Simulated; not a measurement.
# Te4Sm4, PBE +U: a self-consistent calculation at fixed positions

Program: an electronic-structure code (development build), plane waves with its own PAW datasets. The cell is strained, with displaced atoms. It was generated, and needn't be a real material.

## Input

Lengths are in Å, energies in eV and positions fractional. Keys for the starting density, mixing and convergence are left out.

```yaml
crystal:
  lattice:
    - [-3.295135, 0.00181, 3.302677]
    - [3.30122, -6.606042, 3.305141]
    - [3.299044, 6.607487, 3.310206]
  atoms:
    - { symbol: Te, position: [0.996149, 0.293866, 0.746816], spin: 0.0 }
    - { symbol: Te, position: [0.0867, 0.750214, 0.277395], spin: 0.0 }
    - { symbol: Te, position: [0.545981, 0.261872, 0.289198], spin: 0.0 }
    - { symbol: Te, position: [0.500366, 0.742432, 0.794612], spin: 0.0 }
    - { symbol: Sm, position: [0.014014, 0.02103, 0.070633], spin: 5.0 }
    - { symbol: Sm, position: [0.02731, 0.523861, 0.509273], spin: 5.0 }
    - { symbol: Sm, position: [0.573472, 0.98576, 0.483609], spin: 5.0 }
    - { symbol: Sm, position: [0.589833, 0.546354, 0.993371], spin: 5.0 }
kpoints:
  mp_grid: { grid: [4, 3, 3], shift: [0.5, 0.0, 0.0] }
magnetization:
  spin_polarized: true
scf:
  occupations: { method: cold, width: 0.0513 }
hamiltonian:
  pseudopotentials: { kind: paw }
  xc: pbe
  hubbard: { projectors: atomic, sites: [{ species: Sm, l: f, u_eff: 4.21 }] }
basis:
  ecutwfc: 420
```

## Result

- Free energy: -60907.6478 eV per cell, -7613.4560 eV per atom (its zero depends on the PAW datasets)
- Energy extrapolated to zero smearing: -60907.6478 eV per cell
- Valence electrons: 128
- k-points at the start of the run: 18
- Spin: collinear
- Total spin moment of the cell: about 24.0 μB

Electrons near each atom are the smooth valence density's integral over a sphere (radii in Å: Te 1.40, Sm 1.40). The spheres may overlap, only waves up to 11 Å⁻¹ are summed, and the values aren't ionic charges. The spin moments are the program's own, from other spheres that don't overlap.

| Atom | Electrons | Spin moment, μB |
|---|---|---|
| Te 1 | 14.21 | -0.06 |
| Te 2 | 14.31 | -0.06 |
| Te 3 | 14.26 | -0.06 |
| Te 4 | 14.31 | -0.04 |
| Sm 5 | 13.77 | 5.88 |
| Sm 6 | 13.82 | 5.85 |
| Sm 7 | 13.79 | 5.88 |
| Sm 8 | 13.92 | 5.73 |

Long-wave Fourier components of the smooth valence density, as the integral over the cell of the density times exp(-iG·r), in electrons:

| h k l | d, Å | Re | Im |
|---|---|---|---|
| 0 0 1 | 7.631 | -3.59 | -5.96 |
| 0 1 0 | 7.628 | -5.23 | 6.09 |
| 0 1 -1 | 6.607 | -0.15 | 16.4 |
| 0 1 1 | 4.672 | -1.23 | -6.84 |
| 1 0 0 | 4.665 | 1.55 | 6.06 |
| 0 1 -2 | 3.985 | 7.17 | 11.8 |
| 1 0 1 | 3.985 | -6.02 | 0.28 |
| 0 2 -1 | 3.984 | 3.22 | -5.12 |
| 1 1 0 | 3.983 | 5.11 | -5.35 |
| 1 -1 0 | 3.978 | -10.2 | 4.90 |
| 1 0 -1 | 3.976 | 0.15 | 4.24 |
| 0 0 2 | 3.815 | -3.22 | 8.37 |
| 0 2 0 | 3.814 | -3.65 | -3.33 |
| 1 -1 1 | 3.812 | 0.25 | 0.53 |

This state isn't known to be the ground state. An open f shell has many self-consistent states, and a run often ends in a higher one.
